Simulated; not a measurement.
# Lu2Cl2O4H4, r2SCAN with spin-orbit coupling: a self-consistent calculation at fixed positions

Program: an electronic-structure code (development build), plane waves with its own PAW datasets. The cell is a known structure type with other elements put in, at an estimated volume. It was generated, and needn't be a real material.

## Input

Lengths are in Å, energies in eV and positions fractional. Keys for the starting density, mixing and convergence are left out.

```yaml
crystal:
  lattice:
    - [6.280069, 0.0, 0.0]
    - [0.0, 3.632253, 0.0]
    - [-1.867674, 0.0, 6.39649]
  atoms:
    - { symbol: Lu, position: [0.28392, 0.25, 0.11139] }
    - { symbol: Lu, position: [0.71608, 0.75, 0.88861] }
    - { symbol: Cl, position: [0.2312, 0.75, 0.4264] }
    - { symbol: Cl, position: [0.7688, 0.25, 0.5736] }
    - { symbol: O, position: [0.1063, 0.75, 0.9087] }
    - { symbol: O, position: [0.8937, 0.25, 0.0913] }
    - { symbol: H, position: [0.1304, 0.75, 0.7686] }
    - { symbol: H, position: [0.8696, 0.25, 0.2314] }
    - { symbol: O, position: [0.5479, 0.75, 0.1612] }
    - { symbol: O, position: [0.4521, 0.25, 0.8388] }
    - { symbol: H, position: [0.6557, 0.75, 0.301] }
    - { symbol: H, position: [0.3443, 0.25, 0.699] }
kpoints:
  mp_grid: { grid: [3, 5, 3], shift: [0.5, 0.0, 0.5] }
magnetization:
  noncollinear: true
  spin_orbit: true
scf:
  occupations: { method: fermi_dirac }
hamiltonian:
  pseudopotentials: { kind: paw_fr }
  xc: r2scan
basis:
  ecutwfc: 500
```

## Result

- Free energy: -33958.4973 eV per cell, -2829.8748 eV per atom (its zero depends on the PAW datasets)
- Energy extrapolated to zero smearing: -33958.4973 eV per cell
- Valence electrons: 92
- k-points at the start of the run: 15
- Spin: spinor wavefunctions, with every site's spin moment under 0.01 μB

Electrons near each atom are the smooth valence density's integral over a sphere (radii in Å: Lu 1.40, Cl 1.28, O 0.95, H 0.66). The spheres may overlap, only waves up to 11 Å⁻¹ are summed, and the values aren't ionic charges.

| Atom | Electrons |
|---|---|
| Lu 1 | 22.73 |
| Lu 2 | 22.73 |
| Cl 3 | 6.26 |
| Cl 4 | 6.26 |
| O 5 | 5.89 |
| O 6 | 5.89 |
| H 7 | 1.00 |
| H 8 | 1.00 |
| O 9 | 5.88 |
| O 10 | 5.88 |
| H 11 | 1.00 |
| H 12 | 1.00 |

Long-wave Fourier components of the smooth valence density, as its integral over the cell times exp(-iG·r), in electrons:

| h k l | d, Å | Re | Im |
|---|---|---|---|
| 0 0 1 | 6.396 | 38.7 | 0.00 |
| 1 0 0 | 6.028 | -9.68 | 0.00 |
| 1 0 -1 | 5.169 | 17.1 | 0.00 |
| 1 0 1 | 3.878 | -26.1 | 0.00 |
| 1 0 -2 | 3.224 | 26.6 | 0.00 |
| 0 0 2 | 3.198 | 8.62 | 0.00 |
| 0 1 1 | 3.159 | -16.4 | 0.00 |
| 0 1 -1 | 3.159 | 16.4 | 0.00 |
| 1 1 0 | 3.111 | -23.9 | 0.00 |
| 1 -1 0 | 3.111 | 23.9 | 0.00 |
| 2 0 -1 | 3.080 | -21.0 | 0.00 |
| 2 0 0 | 3.014 | -29.0 | 0.00 |
| 1 1 -1 | 2.972 | -20.7 | 0.00 |
| 1 -1 -1 | 2.972 | 20.7 | 0.00 |

This state isn't known to be the ground state.
